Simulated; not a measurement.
# TiRb2Cl6, PBE: a self-consistent calculation at fixed positions

Program: an electronic-structure code (development build), plane waves with its own PAW datasets. The cell is strained, with displaced atoms. It was generated, and needn't be a real material.

## Input

Lengths are in Å, energies in eV and positions fractional. Keys for the starting density, mixing and convergence are left out.

```yaml
crystal:
  lattice:
    - [-0.073409, 4.913463, 4.825384]
    - [4.916124, -0.00975, 4.761725]
    - [5.004574, 4.938255, -0.098201]
  atoms:
    - { symbol: Ti, position: [0.007068, 0.005046, 0.004272] }
    - { symbol: Rb, position: [0.236013, 0.228812, 0.263622] }
    - { symbol: Rb, position: [0.739521, 0.751083, 0.776387] }
    - { symbol: Cl, position: [0.76107, 0.241529, 0.243829] }
    - { symbol: Cl, position: [0.234199, 0.757092, 0.2382] }
    - { symbol: Cl, position: [0.235961, 0.733041, 0.78216] }
    - { symbol: Cl, position: [0.775069, 0.233938, 0.774126] }
    - { symbol: Cl, position: [0.237009, 0.228773, 0.748726] }
    - { symbol: Cl, position: [0.776908, 0.759354, 0.237094] }
kpoints:
  mp_grid: { grid: [3, 3, 3], shift: [0.0, 0.5, 0.5] }
magnetization:
  spin_polarized: false
scf:
  occupations: { method: fermi_dirac, width: 0.0351 }
  lower_state_search: "off"
hamiltonian:
  pseudopotentials: { kind: paw }
  xc: pbe
basis:
  ecutwfc: 420
```

## Result

- Free energy: -15527.3457 eV per cell, -1725.2606 eV per atom (its zero depends on the PAW datasets)
- Energy extrapolated to zero smearing: -15527.3457 eV per cell
- Valence electrons: 72
- k-points at the start of the run: 14
- Spin: not polarised

Electrons near each atom are the smooth valence density's integral over a sphere (radii in Å: Ti 1.40, Rb 1.40, Cl 1.28). The spheres may overlap, only waves up to 11 Å⁻¹ are summed, and the values aren't ionic charges.

| Atom | Electrons |
|---|---|
| Ti 1 | 11.25 |
| Rb 2 | 7.45 |
| Rb 3 | 7.45 |
| Cl 4 | 6.23 |
| Cl 5 | 6.26 |
| Cl 6 | 6.22 |
| Cl 7 | 6.27 |
| Cl 8 | 6.28 |
| Cl 9 | 6.26 |

Long-wave Fourier components of the smooth valence density, as its integral over the cell times exp(-iG·r), in electrons:

| h k l | d, Å | Re | Im |
|---|---|---|---|
| 0 0 1 | 5.765 | 13.8 | -0.49 |
| 1 0 0 | 5.726 | 14.0 | -0.51 |
| 0 1 0 | 5.629 | 12.6 | -0.13 |
| 1 1 1 | 5.613 | 12.5 | -0.94 |
| 0 1 1 | 4.995 | 7.61 | 1.04 |
| 1 0 1 | 4.931 | 7.90 | -0.12 |
| 1 1 0 | 4.841 | 7.88 | -1.48 |
| 1 0 -1 | 3.535 | 9.53 | 1.94 |
| 1 1 2 | 3.514 | 9.44 | -0.17 |
| 1 -1 0 | 3.504 | 9.48 | 0.44 |
| 0 1 -1 | 3.466 | 9.17 | 2.65 |
| 2 1 1 | 3.442 | 9.85 | 0.46 |
| 1 2 1 | 3.420 | 9.26 | -1.76 |
| 0 1 2 | 3.032 | 5.33 | -0.32 |

This state isn't known to be the ground state.
